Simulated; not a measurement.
# Ni2SrSb2Pt6O4, PBE +U: a self-consistent calculation at fixed positions

Program: an electronic-structure code (development build), plane waves with its own PAW datasets. The cell is a stack of two films. It was generated, and needn't be a real material.

## Input

Lengths are in Å, energies in eV and positions fractional. Keys for the starting density, mixing and convergence are left out.

```yaml
crystal:
  lattice:
    - [5.859409, 0.025147, -0.013336]
    - [-2.140251, 4.4126, 0.026209]
    - [-0.022831, 0.048014, 10.054369]
  atoms:
    - { symbol: Ni, position: [0.094061, 0.033273, 0.164017], spin: 2.0 }
    - { symbol: Ni, position: [0.294775, 0.654177, 0.366231], spin: 2.0 }
    - { symbol: Sr, position: [0.544763, 0.746801, 0.044161] }
    - { symbol: Sb, position: [0.473644, 0.21298, 0.30938] }
    - { symbol: Sb, position: [0.943511, 0.496936, 0.20562] }
    - { symbol: Pt, position: [0.934231, 0.565664, 0.504287] }
    - { symbol: Pt, position: [0.651752, 0.892072, 0.510045] }
    - { symbol: Pt, position: [0.259709, 0.224397, 0.511193] }
    - { symbol: Pt, position: [0.632867, 0.168867, 0.77132] }
    - { symbol: Pt, position: [0.922669, 0.9656, 0.770241] }
    - { symbol: Pt, position: [0.271709, 0.526617, 0.754363] }
    - { symbol: O, position: [0.631696, 0.558364, 0.648545] }
    - { symbol: O, position: [0.318578, 0.942038, 0.873511] }
    - { symbol: O, position: [0.977892, 0.24786, 0.622878] }
    - { symbol: O, position: [0.956138, 0.234233, 0.88778] }
kpoints:
  mp_grid: { grid: [4, 4, 2], shift: [0.0, 0.5, 0.0] }
magnetization:
  spin_polarized: true
scf:
  occupations: { method: fermi_dirac }
  lower_state_search: "off"
hamiltonian:
  pseudopotentials: { kind: paw }
  xc: pbe
  hubbard:
    projectors: all-electron-ortho-atomic
    sites: [{ species: Ni, l: d, u_eff: 2.91 }]
basis:
  ecutwfc: 420
```

## Result

- Free energy: -105580.6452 eV per cell, -7038.7097 eV per atom (its zero depends on the PAW datasets)
- Energy extrapolated to zero smearing: -105580.4216 eV per cell
- Valence electrons: 208
- k-points at the start of the run: 16
- Spin: collinear, with every site's spin moment under 0.01 μB

Electrons near each atom are the smooth valence density's integral over a sphere (radii in Å: Ni 1.38, Sr 1.40, Sb 1.40, Pt 1.40, O 0.95). The spheres may overlap, only waves up to 11 Å⁻¹ are summed, and the values aren't ionic charges.

| Atom | Electrons |
|---|---|
| Ni 1 | 17.57 |
| Ni 2 | 18.05 |
| Sr 3 | 8.00 |
| Sb 4 | 13.39 |
| Sb 5 | 13.26 |
| Pt 6 | 16.95 |
| Pt 7 | 16.94 |
| Pt 8 | 17.12 |
| Pt 9 | 17.21 |
| Pt 10 | 17.85 |
| Pt 11 | 16.88 |
| O 12 | 5.56 |
| O 13 | 5.52 |
| O 14 | 5.78 |
| O 15 | 5.78 |

Long-wave Fourier components of the smooth valence density, as its integral over the cell times exp(-iG·r), in electrons:

| h k l | d, Å | Re | Im |
|---|---|---|---|
| 0 0 1 | 10.054 | -40.7 | 13.1 |
| 1 0 0 | 5.283 | 11.3 | -12.8 |
| 0 0 2 | 5.027 | -22.1 | 4.02 |
| 1 0 1 | 4.677 | -12.5 | -0.09 |
| 1 0 -1 | 4.676 | 28.0 | 5.90 |
| 1 -1 0 | 4.474 | -1.19 | 16.9 |
| 0 1 0 | 4.422 | 5.31 | -7.77 |
| 1 -1 -1 | 4.103 | 27.5 | -8.49 |
| 1 -1 1 | 4.073 | -22.1 | 1.92 |
| 0 1 1 | 4.062 | 26.8 | 6.28 |
| 0 1 -1 | 4.033 | 8.76 | -10.5 |
| 1 0 2 | 3.642 | 8.29 | -17.3 |
| 1 0 -2 | 3.642 | -20.5 | 26.9 |
| 1 -1 -2 | 3.358 | 14.6 | 30.9 |

This state isn't known to be the ground state.
